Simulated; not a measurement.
# Cl8Lu4Ag4, PBEsol: a self-consistent calculation at fixed positions

Program: an electronic-structure code (development build), plane waves with its own PAW datasets. The cell is a known structure type with other elements put in, then strained and with its atoms displaced. It was generated, and needn't be a real material.

## Input

Lengths are in Å, energies in eV and positions fractional. Keys for the starting density, mixing and convergence are left out.

```yaml
crystal:
  lattice:
    - [13.995725, -0.016238, 0.186113]
    - [-0.004828, 4.189982, -0.034661]
    - [0.088337, -0.055326, 6.760631]
  atoms:
    - { symbol: Cl, position: [0.460686, 0.258523, 0.755374] }
    - { symbol: Cl, position: [0.042041, 0.780214, 0.274678] }
    - { symbol: Cl, position: [0.948225, 0.222259, 0.728499] }
    - { symbol: Cl, position: [0.519342, 0.701378, 0.225833] }
    - { symbol: Cl, position: [0.297864, 0.195804, 0.21401] }
    - { symbol: Cl, position: [0.217744, 0.715315, 0.741616] }
    - { symbol: Cl, position: [0.796144, 0.267433, 0.258921] }
    - { symbol: Cl, position: [0.696645, 0.71751, 0.720349] }
    - { symbol: Lu, position: [0.135256, 0.285895, 0.513157] }
    - { symbol: Lu, position: [0.353011, 0.790612, 0.003352] }
    - { symbol: Lu, position: [0.62915, 0.242306, 0.983016] }
    - { symbol: Lu, position: [0.864303, 0.698306, 0.482476] }
    - { symbol: Ag, position: [0.467982, 0.207267, 0.390832] }
    - { symbol: Ag, position: [0.052332, 0.777451, 0.913839] }
    - { symbol: Ag, position: [0.947561, 0.262207, 0.099263] }
    - { symbol: Ag, position: [0.545263, 0.739588, 0.618343] }
kpoints:
  mp_grid: { grid: [2, 4, 3], shift: [0.5, 0.0, 0.5] }
magnetization:
  spin_polarized: false
scf:
  occupations: { method: fermi_dirac }
  lower_state_search: "off"
hamiltonian:
  pseudopotentials: { kind: paw }
  xc: pbesol
basis:
  ecutwfc: 420
```

## Result

- Free energy: -97028.2406 eV per cell, -6064.2650 eV per atom (its zero depends on the PAW datasets)
- Energy extrapolated to zero smearing: -97028.0087 eV per cell
- Valence electrons: 232
- k-points at the start of the run: 12
- Spin: not polarised

Electrons near each atom are the smooth valence density's integral over a sphere (radii in Å: Cl 1.28, Lu 1.40, Ag 1.40). The spheres may overlap, only waves up to 11 Å⁻¹ are summed, and the values aren't ionic charges.

| Atom | Electrons |
|---|---|
| Cl 1 | 6.27 |
| Cl 2 | 6.24 |
| Cl 3 | 6.21 |
| Cl 4 | 6.28 |
| Cl 5 | 6.31 |
| Cl 6 | 6.26 |
| Cl 7 | 6.29 |
| Cl 8 | 6.32 |
| Lu 9 | 22.73 |
| Lu 10 | 22.94 |
| Lu 11 | 22.71 |
| Lu 12 | 22.78 |
| Ag 13 | 18.18 |
| Ag 14 | 18.08 |
| Ag 15 | 18.15 |
| Ag 16 | 18.25 |

Long-wave Fourier components of the smooth valence density, as its integral over the cell times exp(-iG·r), in electrons:

| h k l | d, Å | Re | Im |
|---|---|---|---|
| 1 0 0 | 13.992 | -1.46 | -0.87 |
| 2 0 0 | 6.996 | 46.1 | -0.78 |
| 0 0 1 | 6.758 | 1.83 | 1.05 |
| 1 0 1 | 6.149 | -7.79 | -9.14 |
| 1 0 -1 | 6.024 | -9.85 | -1.09 |
| 2 0 1 | 4.926 | 27.4 | -0.38 |
| 2 0 -1 | 4.798 | -30.2 | 3.55 |
| 3 0 0 | 4.664 | -5.95 | 9.04 |
| 0 1 0 | 4.190 | -1.28 | -0.81 |
| 1 -1 0 | 4.016 | -14.6 | -9.83 |
| 1 1 0 | 4.011 | -4.68 | -8.20 |
| 3 0 1 | 3.887 | 91.2 | 8.27 |
| 3 0 -1 | 3.792 | 95.1 | 1.04 |
| 2 -1 0 | 3.598 | 29.7 | 8.10 |

This state isn't known to be the ground state.
